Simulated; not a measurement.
# InLu3N, PBE: a self-consistent calculation at fixed positions

Program: an electronic-structure code (development build), plane waves with its own PAW datasets. The cell is disordered. It was generated, and needn't be a real material.

## Input

Lengths are in Å, energies in eV and positions fractional. Keys for the starting density, mixing and convergence are left out.

```yaml
crystal:
  lattice:
    - [4.732486, 0.431359, 0.239596]
    - [-0.730336, 4.886728, -0.416123]
    - [0.737673, 0.245655, 4.460735]
  atoms:
    - { symbol: In, position: [0.210924, 0.745641, 0.242023] }
    - { symbol: Lu, position: [0.345009, 0.389213, 0.740588] }
    - { symbol: Lu, position: [0.871934, 0.825848, 0.823491] }
    - { symbol: Lu, position: [0.921137, 0.242509, 0.333265] }
    - { symbol: "N", position: [0.512513, 0.940929, 0.470352] }
kpoints:
  mp_grid: { grid: [4, 4, 4], shift: [0.5, 0.5, 0.0] }
magnetization:
  spin_polarized: false
scf:
  occupations: { method: fermi_dirac }
  lower_state_search: "off"
hamiltonian:
  pseudopotentials: { kind: paw }
  xc: pbe
basis:
  ecutwfc: 420
```

## Result

- Free energy: -50177.2125 eV per cell, -10035.4425 eV per atom (its zero depends on the PAW datasets)
- Energy extrapolated to zero smearing: -50177.1470 eV per cell
- Valence electrons: 93
- k-points at the start of the run: 32
- Spin: not polarised

Electrons near each atom are the smooth valence density's integral over a sphere (radii in Å: In 1.40, Lu 1.40, N 1.02). The spheres may overlap, only waves up to 11 Å⁻¹ are summed, and the values aren't ionic charges.

| Atom | Electrons |
|---|---|
| In 1 | 12.00 |
| Lu 2 | 23.01 |
| Lu 3 | 23.00 |
| Lu 4 | 23.15 |
| N 5 | 4.66 |

Long-wave Fourier components of the smooth valence density, as its integral over the cell times exp(-iG·r), in electrons:

| h k l | d, Å | Re | Im |
|---|---|---|---|
| 0 1 0 | 4.945 | -1.79 | -4.02 |
| 1 0 0 | 4.639 | 19.4 | -1.78 |
| 0 0 1 | 4.417 | -5.96 | 10.4 |
| 1 0 1 | 3.608 | 4.83 | -13.0 |
| 1 -1 0 | 3.473 | 15.8 | 16.4 |
| 0 1 -1 | 3.363 | 10.7 | 23.8 |
| 1 1 0 | 3.300 | 6.09 | 20.8 |
| 0 1 1 | 3.229 | -9.24 | 8.27 |
| 1 -1 1 | 3.022 | 24.6 | 33.9 |
| 1 0 -1 | 2.904 | -1.16 | 14.5 |
| 1 1 1 | 2.818 | -43.7 | -6.15 |
| 1 -1 -1 | 2.509 | 0.72 | -50.4 |
| 1 1 -1 | 2.498 | 34.7 | 31.0 |
| 0 2 0 | 2.473 | -25.1 | 27.3 |

This state isn't known to be the ground state.
